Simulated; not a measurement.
# LuZnZr2F11, r2SCAN: a self-consistent calculation at fixed positions

Program: an electronic-structure code (development build), plane waves with its own PAW datasets. The cell is a known structure type with other elements put in, at an estimated volume. It was generated, and needn't be a real material.

## Input

Lengths are in Å, energies in eV and positions fractional. Keys for the starting density, mixing and convergence are left out.

```yaml
crystal:
  lattice:
    - [4.476988, 3.321156, 0.0]
    - [4.476988, -3.321156, 0.0]
    - [3.379642, 0.0, -6.874391]
  atoms:
    - { symbol: Lu, position: [0.0, 0.0, 0.0] }
    - { symbol: Zn, position: [0.0, 0.0, 0.5] }
    - { symbol: Zr, position: [0.50534, 0.50534, 0.76385] }
    - { symbol: Zr, position: [0.49466, 0.49466, 0.23615] }
    - { symbol: F, position: [0.5, 0.5, 0.5] }
    - { symbol: F, position: [0.3293, 0.6707, 0.0] }
    - { symbol: F, position: [0.6707, 0.3293, 0.0] }
    - { symbol: F, position: [0.2472, 0.2472, 0.3502] }
    - { symbol: F, position: [0.7528, 0.7528, 0.6498] }
    - { symbol: F, position: [0.267, 0.267, 0.8911] }
    - { symbol: F, position: [0.733, 0.733, 0.1089] }
    - { symbol: F, position: [0.222, 0.8098, 0.6862] }
    - { symbol: F, position: [0.1902, 0.778, 0.3138] }
    - { symbol: F, position: [0.778, 0.1902, 0.3138] }
    - { symbol: F, position: [0.8098, 0.222, 0.6862] }
kpoints:
  mp_grid: { grid: [4, 4, 3], shift: [0.5, 0.5, 0.0] }
magnetization:
  spin_polarized: false
scf:
  occupations: { method: gaussian, width: 0.2354 }
  lower_state_search: "off"
hamiltonian:
  pseudopotentials: { kind: paw }
  xc: r2scan
basis:
  ecutwfc: 500
```

## Result

- Free energy: -35385.5179 eV per cell, -2359.0345 eV per atom (its zero depends on the PAW datasets)
- Energy extrapolated to zero smearing: -35385.4056 eV per cell
- Valence electrons: 138
- k-points at the start of the run: 16
- Spin: not polarised

Electrons near each atom are the smooth valence density's integral over a sphere (radii in Å: Lu 1.40, Zn 1.40, Zr 1.40, F 0.96). The spheres may overlap, only waves up to 11 Å⁻¹ are summed, and the values aren't ionic charges.

| Atom | Electrons |
|---|---|
| Lu 1 | 22.90 |
| Zn 2 | 11.61 |
| Zr 3 | 10.75 |
| Zr 4 | 10.75 |
| F 5 | 6.83 |
| F 6 | 6.85 |
| F 7 | 6.85 |
| F 8 | 6.80 |
| F 9 | 6.80 |
| F 10 | 6.84 |
| F 11 | 6.84 |
| F 12 | 6.79 |
| F 13 | 6.79 |
| F 14 | 6.79 |
| F 15 | 6.79 |

Long-wave Fourier components of the smooth valence density, as its integral over the cell times exp(-iG·r), in electrons:

| h k l | d, Å | Re | Im |
|---|---|---|---|
| 0 0 1 | 6.874 | 12.0 | 0.00 |
| 0 1 0 | 5.120 | 6.96 | 0.00 |
| 1 0 0 | 5.120 | 6.96 | 0.00 |
| 0 1 1 | 4.803 | 3.46 | 0.00 |
| 1 0 1 | 4.803 | 3.46 | 0.00 |
| 1 1 1 | 4.421 | 10.1 | 0.00 |
| 1 1 0 | 4.018 | 62.4 | 0.00 |
| 0 1 -1 | 3.644 | 7.28 | 0.00 |
| 1 0 -1 | 3.644 | 7.28 | 0.00 |
| 1 1 2 | 3.477 | 11.8 | 0.00 |
| 0 0 2 | 3.437 | 14.0 | 0.00 |
| 1 -1 0 | 3.321 | 43.0 | 0.00 |
| 0 1 2 | 3.318 | 45.4 | 0.00 |
| 1 0 2 | 3.318 | 45.4 | 0.00 |

This state isn't known to be the ground state.
